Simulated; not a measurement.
# Se4HgIn2, a composed functional: a self-consistent calculation at fixed positions

Program: an electronic-structure code (development build), plane waves with its own PAW datasets. The cell is a slab in vacuum. It was generated, and needn't be a real material.

## Input

Lengths are in Å, energies in eV and positions fractional. Keys for the starting density, mixing and convergence are left out.

```yaml
crystal:
  lattice:
    - [5.760967, 0.0, 0.0]
    - [3.06542, -6.399472, 0.0]
    - [0.0, 0.0, 20.70653907]
  atoms:
    - { symbol: Se, position: [0.194446, 0.978949, 0.53251049] }
    - { symbol: Se, position: [0.543216, 0.376028, 0.45295126] }
    - { symbol: Se, position: [0.915815, 0.753035, 0.41049834] }
    - { symbol: Se, position: [0.888056, 0.650633, 0.58950166] }
    - { symbol: Hg, position: [0.938884, 0.108981, 0.42572311] }
    - { symbol: In, position: [0.682722, 0.644797, 0.49744182] }
    - { symbol: In, position: [0.322864, 0.276725, 0.5573761] }
kpoints:
  mp_grid: { grid: [4, 3, 1], shift: [0.5, 0.0, 0.0] }
magnetization:
  spin_polarized: false
scf:
  occupations: { method: fermi_dirac }
  lower_state_search: "off"
hamiltonian:
  pseudopotentials: { kind: paw }
  xc: { exchange: r2scan, correlation: pbesol }
efield:
  axis: 3
  dipole_correction: true
  amplitude: -0.238
basis:
  ecutwfc: 500
```

## Result

- Free energy: -47019.4462 eV per cell, -6717.0637 eV per atom (its zero depends on the PAW datasets)
- Energy extrapolated to zero smearing: -47019.4160 eV per cell
- Valence electrons: 110
- k-points at the start of the run: 6
- Spin: not polarised

Electrons near each atom are the smooth valence density's integral over a sphere (radii in Å: Se 1.40, Hg 1.40, In 1.40). The spheres may overlap, only waves up to 11 Å⁻¹ are summed, and the values aren't ionic charges.

| Atom | Electrons |
|---|---|
| Se 1 | 15.00 |
| Se 2 | 15.21 |
| Se 3 | 15.01 |
| Se 4 | 15.15 |
| Hg 5 | 18.69 |
| In 6 | 11.64 |
| In 7 | 11.26 |

Long-wave Fourier components of the smooth valence density, as its integral over the cell times exp(-iG·r), in electrons:

| h k l | d, Å | Re | Im |
|---|---|---|---|
| 0 0 1 | 20.706 | -99.9 | -5.94 |
| 0 0 2 | 10.353 | 72.9 | 10.1 |
| 0 0 3 | 6.902 | -37.7 | -11.2 |
| 0 1 0 | 6.399 | 0.78 | 5.08 |
| 0 1 1 | 6.114 | -3.80 | -8.62 |
| 0 1 -1 | 6.114 | 1.99 | 2.20 |
| 0 1 2 | 5.444 | 6.44 | 6.75 |
| 0 1 -2 | 5.444 | -4.17 | -9.45 |
| 1 1 0 | 5.309 | 0.82 | 1.91 |
| 1 0 0 | 5.196 | 20.8 | 13.3 |
| 0 0 4 | 5.177 | 4.14 | 9.10 |
| 1 1 1 | 5.143 | 2.65 | -15.4 |
| 1 1 -1 | 5.143 | -7.02 | 16.1 |
| 1 0 1 | 5.039 | -7.48 | -14.9 |

This state isn't known to be the ground state.
